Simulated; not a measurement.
# PrCo2B2, r2SCAN: a self-consistent calculation at fixed positions

Program: an electronic-structure code (development build), plane waves with its own PAW datasets. The cell is strained, with displaced atoms. It was generated, and needn't be a real material.

## Input

Lengths are in Å, energies in eV and positions fractional. Keys for the starting density, mixing and convergence are left out.

```yaml
crystal:
  lattice:
    - [0.072684, 3.686411, -0.015176]
    - [3.712908, 0.072684, 0.01998]
    - [1.865171, 1.90053, -5.031576]
  atoms:
    - { symbol: Pr, position: [0.091077, 0.992845, 0.96681] }
    - { symbol: Co, position: [0.779114, 0.219228, 0.438695] }
    - { symbol: Co, position: [0.311521, 0.680367, 0.481558] }
    - { symbol: B, position: [0.354506, 0.376482, 0.272984] }
    - { symbol: B, position: [0.508494, 0.642843, 0.757903] }
kpoints:
  mp_grid: { grid: [5, 5, 4], shift: [0.0, 0.5, 0.0] }
magnetization:
  spin_polarized: true
scf:
  occupations: { method: fermi_dirac, width: 0.056 }
hamiltonian:
  pseudopotentials: { kind: paw }
  xc: r2scan
basis:
  ecutwfc: 500
```

## Result

- Free energy: -17523.6292 eV per cell, -3504.7258 eV per atom (its zero depends on the PAW datasets)
- Energy extrapolated to zero smearing: -17523.6082 eV per cell
- Valence electrons: 53
- k-points at the start of the run: 51
- Spin: collinear
- Total spin moment of the cell: about 1.0 μB

Electrons near each atom are the smooth valence density's integral over a sphere (radii in Å: Pr 1.40, Co 1.39, B 1.15). The spheres may overlap, only waves up to 11 Å⁻¹ are summed, and the values aren't ionic charges. The spin moments are the program's own, from other spheres that don't overlap.

| Atom | Electrons | Spin moment, μB |
|---|---|---|
| Pr 1 | 10.60 | 1.85 |
| Co 2 | 16.96 | -0.86 |
| Co 3 | 17.20 | -0.53 |
| B 4 | 2.95 | 0.05 |
| B 5 | 2.84 | 0.07 |

Long-wave Fourier components of the smooth valence density, as its integral over the cell times exp(-iG·r), in electrons:

| h k l | d, Å | Re | Im |
|---|---|---|---|
| 0 0 1 | 5.034 | -20.2 | -5.49 |
| 0 1 0 | 3.494 | 1.32 | -0.52 |
| 1 0 1 | 3.469 | 11.4 | -3.17 |
| 0 1 1 | 3.469 | 3.86 | 1.92 |
| 1 0 0 | 3.450 | 0.29 | -4.22 |
| 1 1 1 | 2.667 | -16.0 | -7.41 |
| 1 -1 0 | 2.564 | -13.3 | 11.2 |
| 0 0 2 | 2.517 | 21.0 | 12.7 |
| 0 1 -1 | 2.503 | 11.3 | -0.20 |
| 1 0 2 | 2.492 | -2.23 | -1.95 |
| 0 1 2 | 2.475 | 7.12 | 3.79 |
| 1 0 -1 | 2.470 | 3.00 | -1.98 |
| 1 1 0 | 2.359 | 25.3 | -1.01 |
| 1 1 2 | 2.355 | 21.2 | 10.2 |

This state isn't known to be the ground state. An open f shell has many self-consistent states, and a run often ends in a higher one.
